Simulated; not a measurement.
# Ni4Ho12, a composed functional: a self-consistent calculation at fixed positions

Program: an electronic-structure code (development build), plane waves with its own PAW datasets. The cell is a known structure type with other elements put in, at an estimated volume. It was generated, and needn't be a real material.

## Input

Lengths are in Å, energies in eV and positions fractional. Keys for the starting density, mixing and convergence are left out.

```yaml
crystal:
  lattice:
    - [7.00357, 0.0, 0.0]
    - [0.0, 9.405228, 0.0]
    - [0.0, 0.0, 6.288032]
  atoms:
    - { symbol: Ni, position: [0.391, 0.25, 0.936] }
    - { symbol: Ni, position: [0.109, 0.75, 0.436] }
    - { symbol: Ni, position: [0.891, 0.25, 0.564] }
    - { symbol: Ni, position: [0.609, 0.75, 0.064] }
    - { symbol: Ho, position: [0.18, 0.064, 0.68] }
    - { symbol: Ho, position: [0.32, 0.936, 0.18] }
    - { symbol: Ho, position: [0.68, 0.436, 0.82] }
    - { symbol: Ho, position: [0.82, 0.564, 0.32] }
    - { symbol: Ho, position: [0.82, 0.936, 0.32] }
    - { symbol: Ho, position: [0.68, 0.064, 0.82] }
    - { symbol: Ho, position: [0.32, 0.564, 0.18] }
    - { symbol: Ho, position: [0.18, 0.436, 0.68] }
    - { symbol: Ho, position: [0.033, 0.25, 0.135] }
    - { symbol: Ho, position: [0.467, 0.75, 0.635] }
    - { symbol: Ho, position: [0.533, 0.25, 0.365] }
    - { symbol: Ho, position: [0.967, 0.75, 0.865] }
kpoints:
  mp_grid: { grid: [3, 2, 3], shift: [0.5, 0.0, 0.5] }
magnetization:
  spin_polarized: false
scf:
  occupations: { method: fermi_dirac, width: 0.0215 }
  lower_state_search: "off"
hamiltonian:
  pseudopotentials: { kind: paw }
  xc: { exchange: { rpbe: 0.55, pbe: 0.45 }, correlation: pbesol }
basis:
  ecutwfc: 420
```

## Result

- Free energy: -159425.8474 eV per cell, -9964.1155 eV per atom (its zero depends on the PAW datasets)
- Energy extrapolated to zero smearing: -159425.5025 eV per cell
- Valence electrons: 324
- k-points at the start of the run: 8
- Spin: not polarised

Electrons near each atom are the smooth valence density's integral over a sphere (radii in Å: Ni 1.38, Ho 1.40). The spheres may overlap, only waves up to 11 Å⁻¹ are summed, and the values aren't ionic charges.

| Atom | Electrons |
|---|---|
| Ni 1 | 17.60 |
| Ni 2 | 17.60 |
| Ni 3 | 17.60 |
| Ni 4 | 17.60 |
| Ho 5 | 19.01 |
| Ho 6 | 19.01 |
| Ho 7 | 19.01 |
| Ho 8 | 19.01 |
| Ho 9 | 19.01 |
| Ho 10 | 19.01 |
| Ho 11 | 19.01 |
| Ho 12 | 19.01 |
| Ho 13 | 18.97 |
| Ho 14 | 18.97 |
| Ho 15 | 18.97 |
| Ho 16 | 18.97 |

Long-wave Fourier components of the smooth valence density, as its integral over the cell times exp(-iG·r), in electrons:

| h k l | d, Å | Re | Im |
|---|---|---|---|
| 0 1 1 | 5.227 | 22.7 | 0.00 |
| 0 1 -1 | 5.227 | -22.7 | 0.00 |
| 0 2 0 | 4.703 | -37.5 | 0.00 |
| 1 0 1 | 4.679 | -26.1 | 0.00 |
| 1 0 -1 | 4.679 | -26.1 | 0.00 |
| 1 1 1 | 4.189 | -25.4 | 0.00 |
| 1 1 -1 | 4.189 | -25.4 | 0.00 |
| 1 -1 1 | 4.189 | 25.4 | 0.00 |
| 1 -1 -1 | 4.189 | 25.4 | 0.00 |
| 2 0 0 | 3.502 | -9.73 | 0.00 |
| 1 2 1 | 3.317 | -11.2 | 0.00 |
| 1 2 -1 | 3.317 | -11.2 | 0.00 |
| 1 -2 1 | 3.317 | -11.2 | 0.00 |
| 1 -2 -1 | 3.317 | -11.2 | 0.00 |

This state isn't known to be the ground state.
